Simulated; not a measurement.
# Sb2Cd2Br2S4, revPBE: a self-consistent calculation at fixed positions

Program: an electronic-structure code (development build), plane waves with its own PAW datasets. The cell is strained, with displaced atoms. It was generated, and needn't be a real material.

## Input

Lengths are in Å, energies in eV and positions fractional. Keys for the starting density, mixing and convergence are left out.

```yaml
crystal:
  lattice:
    - [0.002266, 3.954767, 0.016412]
    - [6.493322, -1.973654, -0.012129]
    - [0.193743, -0.04022, -9.691032]
  atoms:
    - { symbol: Sb, position: [0.282302, 0.582964, 0.306226] }
    - { symbol: Sb, position: [0.69723, 0.426072, 0.68813] }
    - { symbol: Cd, position: [0.979789, 0.998674, 0.999634] }
    - { symbol: Cd, position: [0.010923, 0.000387, 0.501932] }
    - { symbol: Br, position: [0.368866, 0.725275, 0.922512] }
    - { symbol: Br, position: [0.619314, 0.274966, 0.072408] }
    - { symbol: S, position: [0.361939, 0.705369, 0.551619] }
    - { symbol: S, position: [0.657364, 0.293221, 0.446598] }
    - { symbol: S, position: [0.90724, 0.825165, 0.256615] }
    - { symbol: S, position: [0.080817, 0.178859, 0.738817] }
kpoints:
  mp_grid: { grid: [5, 3, 2], shift: [0.5, 0.5, 0.5] }
magnetization:
  spin_polarized: false
scf:
  occupations: { method: fermi_dirac }
  lower_state_search: "off"
hamiltonian:
  pseudopotentials: { kind: paw }
  xc: revpbe
basis:
  ecutwfc: 420
```

## Result

- Free energy: -38700.4201 eV per cell, -3870.0420 eV per atom (its zero depends on the PAW datasets)
- Energy extrapolated to zero smearing: -38700.4201 eV per cell
- Valence electrons: 108
- k-points at the start of the run: 15
- Spin: not polarised

Electrons near each atom are the smooth valence density's integral over a sphere (radii in Å: Sb 1.40, Cd 1.40, Br 1.40, S 1.32). The spheres may overlap, only waves up to 11 Å⁻¹ are summed, and the values aren't ionic charges.

| Atom | Electrons |
|---|---|
| Sb 1 | 12.92 |
| Sb 2 | 12.92 |
| Cd 3 | 18.59 |
| Cd 4 | 18.62 |
| Br 5 | 6.09 |
| Br 6 | 6.08 |
| S 7 | 5.30 |
| S 8 | 5.29 |
| S 9 | 5.36 |
| S 10 | 5.35 |

Long-wave Fourier components of the smooth valence density, as the integral over the cell of the density times exp(-iG·r), in electrons:

| h k l | d, Å | Re | Im |
|---|---|---|---|
| 0 0 1 | 9.691 | -9.76 | 0.21 |
| 0 1 0 | 6.493 | 13.2 | 0.66 |
| 0 1 1 | 5.446 | 19.9 | 0.16 |
| 0 1 -1 | 5.343 | -2.84 | 0.24 |
| 0 0 2 | 4.845 | 20.6 | -0.92 |
| 0 1 2 | 3.922 | 29.2 | -0.42 |
| 0 1 -2 | 3.845 | 48.4 | -0.94 |
| 1 0 0 | 3.784 | 21.1 | 0.82 |
| 1 -1 0 | 3.782 | 22.8 | 0.77 |
| 1 -1 -1 | 3.540 | -8.85 | 1.00 |
| 1 0 -1 | 3.528 | 10.7 | 3.20 |
| 1 0 1 | 3.523 | -9.63 | 1.54 |
| 1 -1 1 | 3.506 | 10.9 | 4.32 |
| 0 2 0 | 3.247 | 23.5 | -0.36 |

This state isn't known to be the ground state.
